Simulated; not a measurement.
# W2O4, r2SCANh: a self-consistent calculation at fixed positions

Program: an electronic-structure code (development build), plane waves with its own PAW datasets. The cell is a known structure type with other elements put in, then strained and with its atoms displaced. It was generated, and needn't be a real material.

## Input

Lengths are in Å, energies in eV and positions fractional. Keys for the starting density, mixing and convergence are left out.

```yaml
crystal:
  lattice:
    - [4.772266, 0.054026, 0.000671]
    - [0.054026, 4.778626, 0.0143]
    - [0.000389, 0.0083, 2.814808]
  atoms:
    - { symbol: W, position: [0.012736, 0.992264, 0.975281], spin: 1.0 }
    - { symbol: W, position: [0.455813, 0.507422, 0.510144], spin: 1.0 }
    - { symbol: O, position: [0.291677, 0.289496, 0.047798], spin: 0.0 }
    - { symbol: O, position: [0.214007, 0.804195, 0.504455], spin: 0.0 }
    - { symbol: O, position: [0.68469, 0.705409, 0.973648], spin: 0.0 }
    - { symbol: O, position: [0.803636, 0.193998, 0.472672], spin: 0.0 }
kpoints:
  mp_grid: { grid: [4, 4, 6], shift: [0, 0, 0] }
magnetization:
  spin_polarized: true
scf:
  occupations: { method: fermi_dirac }
hamiltonian:
  pseudopotentials: { kind: paw }
  xc: r2scanh
basis:
  ecutwfc: 500
```

## Result

- Free energy: -23064.0909 eV per cell, -3844.0151 eV per atom (its zero depends on the PAW datasets)
- Energy extrapolated to zero smearing: -23064.0705 eV per cell
- Valence electrons: 52
- k-points at the start of the run: 52
- Spin: collinear
- Total spin moment of the cell: about -0.1 μB

Electrons near each atom are the smooth valence density's integral over a sphere (radii in Å: W 1.40, O 0.95). The spheres may overlap, only waves up to 11 Å⁻¹ are summed, and the values aren't ionic charges. The spin moments are the program's own, from other spheres that don't overlap.

| Atom | Electrons | Spin moment, μB |
|---|---|---|
| W 1 | 13.41 | -0.14 |
| W 2 | 13.51 | 0.11 |
| O 3 | 5.98 | 0.01 |
| O 4 | 6.10 | 0.00 |
| O 5 | 5.83 | 0.01 |
| O 6 | 5.86 | -0.02 |

Long-wave Fourier components of the smooth valence density, as the integral over the cell of the density times exp(-iG·r), in electrons:

| h k l | d, Å | Re | Im |
|---|---|---|---|
| 0 1 0 | 4.778 | 0.84 | 0.95 |
| 1 0 0 | 4.771 | -0.19 | -3.99 |
| 1 1 0 | 3.415 | 17.9 | 0.38 |
| 1 -1 0 | 3.338 | 17.4 | 2.66 |
| 0 0 1 | 2.815 | -0.24 | 0.27 |
| 0 1 1 | 2.432 | 4.00 | 0.42 |
| 1 0 1 | 2.425 | 5.41 | 1.53 |
| 1 0 -1 | 2.424 | 6.97 | 0.79 |
| 0 1 -1 | 2.419 | 8.92 | -0.42 |
| 0 2 0 | 2.389 | -1.38 | -0.27 |
| 2 0 0 | 2.386 | -2.13 | 1.87 |
| 1 1 1 | 2.177 | -11.2 | -0.45 |
| 1 1 -1 | 2.167 | -12.8 | -2.40 |
| 1 -1 -1 | 2.156 | 11.7 | -2.85 |

This state isn't known to be the ground state.
